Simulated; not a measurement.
# Sb4Ba2, PBEsol with spin-orbit coupling: a self-consistent calculation at fixed positions

Program: an electronic-structure code (development build), plane waves with its own PAW datasets. The cell is a crystal's, with a point defect. It was generated, and needn't be a real material.

## Input

Lengths are in Å, energies in eV and positions fractional. Keys for the starting density, mixing and convergence are left out.

```yaml
crystal:
  lattice:
    - [5.072359, -0.01456, -0.13092]
    - [-0.012253, 4.106314, 0.112415]
    - [-2.084726, 0.243731, 9.481447]
  atoms:
    - { symbol: Sb, position: [0.450264, 0.245149, 0.301044] }
    - { symbol: Ba, position: [0.572021, 0.727232, 0.701936] }
    - { symbol: Sb, position: [0.809112, 0.246566, 0.035858] }
    - { symbol: Sb, position: [0.154526, 0.764143, 0.972422] }
    - { symbol: Ba, position: [0.058906, 0.250131, 0.601297] }
    - { symbol: Sb, position: [0.964591, 0.783825, 0.395539] }
kpoints:
  mp_grid: { grid: [4, 5, 2], shift: [0.5, 0.0, 0.0] }
magnetization:
  noncollinear: true
  spin_orbit: true
scf:
  occupations: { method: cold, width: 0.063 }
hamiltonian:
  pseudopotentials: { kind: paw_fr }
  xc: pbesol
basis:
  ecutwfc: 420
```

## Result

- Free energy: -37375.5819 eV per cell, -6229.2637 eV per atom (its zero depends on the PAW datasets)
- Energy extrapolated to zero smearing: -37375.5825 eV per cell
- Valence electrons: 80
- k-points at the start of the run: 20
- Spin: spinor wavefunctions, with every site's spin moment under 0.01 μB

Electrons near each atom are the smooth valence density's integral over a sphere (radii in Å: Sb 1.40, Ba 1.40). The spheres may overlap, only waves up to 11 Å⁻¹ are summed, and the values aren't ionic charges.

| Atom | Electrons |
|---|---|
| Sb 1 | 12.86 |
| Ba 2 | 7.45 |
| Sb 3 | 13.00 |
| Sb 4 | 13.06 |
| Ba 5 | 7.64 |
| Sb 6 | 13.22 |

Long-wave Fourier components of the smooth valence density, as the integral over the cell of the density times exp(-iG·r), in electrons:

| h k l | d, Å | Re | Im |
|---|---|---|---|
| 0 0 1 | 9.415 | 2.31 | -9.10 |
| 1 0 0 | 4.926 | 11.8 | 0.68 |
| 1 0 -1 | 4.871 | 0.97 | -0.74 |
| 0 0 2 | 4.707 | 12.1 | 8.04 |
| 0 1 0 | 4.102 | 3.10 | -0.25 |
| 1 0 1 | 3.989 | 3.20 | 2.97 |
| 1 0 -2 | 3.903 | 18.6 | -0.94 |
| 0 1 1 | 3.835 | -10.1 | -4.50 |
| 0 1 -1 | 3.691 | 8.82 | -0.16 |
| 0 1 2 | 3.176 | -10.1 | 8.46 |
| 1 -1 -1 | 3.171 | -4.35 | 4.80 |
| 1 1 0 | 3.162 | 11.1 | 12.4 |
| 1 -1 0 | 3.143 | -5.84 | -13.2 |
| 0 0 3 | 3.138 | 30.0 | -3.19 |

This state isn't known to be the ground state.
